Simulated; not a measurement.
# Mn4Ge4Tm4, r2SCAN: a self-consistent calculation at fixed positions

Program: an electronic-structure code (development build), plane waves with its own PAW datasets. The cell is strained, with displaced atoms. It was generated, and needn't be a real material.

## Input

Lengths are in Å, energies in eV and positions fractional. Keys for the starting density, mixing and convergence are left out.

```yaml
crystal:
  lattice:
    - [6.840333, 0.219952, -0.113461]
    - [0.128391, 3.944687, 0.118072]
    - [-0.131699, 0.234787, 8.0882]
  atoms:
    - { symbol: Mn, position: [0.175, 0.243977, 0.06686] }
    - { symbol: Mn, position: [0.364911, 0.679885, 0.561422] }
    - { symbol: Mn, position: [0.649727, 0.303941, 0.455487] }
    - { symbol: Mn, position: [0.836703, 0.782562, 0.935883] }
    - { symbol: Ge, position: [0.295056, 0.178219, 0.354628] }
    - { symbol: Ge, position: [0.236896, 0.745354, 0.856126] }
    - { symbol: Ge, position: [0.803758, 0.266003, 0.135554] }
    - { symbol: Ge, position: [0.678643, 0.749022, 0.600283] }
    - { symbol: Tm, position: [0.997932, 0.227131, 0.669708] }
    - { symbol: Tm, position: [0.481186, 0.7922, 0.168307] }
    - { symbol: Tm, position: [0.538112, 0.337153, 0.823417] }
    - { symbol: Tm, position: [0.972408, 0.797997, 0.364397] }
kpoints:
  mp_grid: { grid: [3, 5, 3], shift: [0.5, 0.0, 0.0] }
magnetization:
  spin_polarized: false
scf:
  occupations: { method: fermi_dirac }
  lower_state_search: standard
hamiltonian:
  pseudopotentials: { kind: paw }
  xc: r2scan
basis:
  ecutwfc: 500
```

## Result

- Free energy: -84512.9095 eV per cell, -7042.7425 eV per atom (its zero depends on the PAW datasets)
- Energy extrapolated to zero smearing: -84512.1590 eV per cell
- Valence electrons: 208
- k-points at the start of the run: 23
- Spin: not polarised

Electrons near each atom are the smooth valence density's integral over a sphere (radii in Å: Mn 1.40, Ge 1.40, Tm 1.40). The spheres may overlap, only waves up to 11 Å⁻¹ are summed, and the values aren't ionic charges.

| Atom | Electrons |
|---|---|
| Mn 1 | 14.44 |
| Mn 2 | 14.77 |
| Mn 3 | 14.82 |
| Mn 4 | 14.33 |
| Ge 5 | 13.29 |
| Ge 6 | 13.22 |
| Ge 7 | 13.16 |
| Ge 8 | 13.73 |
| Tm 9 | 20.95 |
| Tm 10 | 21.05 |
| Tm 11 | 21.14 |
| Tm 12 | 21.01 |

Long-wave Fourier components of the smooth valence density, as its integral over the cell times exp(-iG·r), in electrons:

| h k l | d, Å | Re | Im |
|---|---|---|---|
| 0 0 1 | 8.074 | -7.06 | 2.14 |
| 1 0 0 | 6.826 | -7.33 | 5.27 |
| 1 0 -1 | 5.307 | 0.16 | -3.52 |
| 1 0 1 | 5.123 | -7.79 | -5.58 |
| 0 0 2 | 4.037 | -0.62 | -0.78 |
| 0 1 0 | 3.933 | 0.37 | 1.84 |
| 0 1 1 | 3.623 | 9.64 | -20.6 |
| 1 0 -2 | 3.530 | -3.29 | 1.96 |
| 1 1 0 | 3.510 | 18.3 | -12.3 |
| 0 1 -1 | 3.454 | -7.95 | 13.4 |
| 1 0 2 | 3.421 | 8.39 | 10.9 |
| 2 0 0 | 3.413 | 13.7 | 5.95 |
| 1 -1 0 | 3.314 | 15.1 | 2.64 |
| 1 1 1 | 3.262 | -12.9 | 17.3 |

This state isn't known to be the ground state.
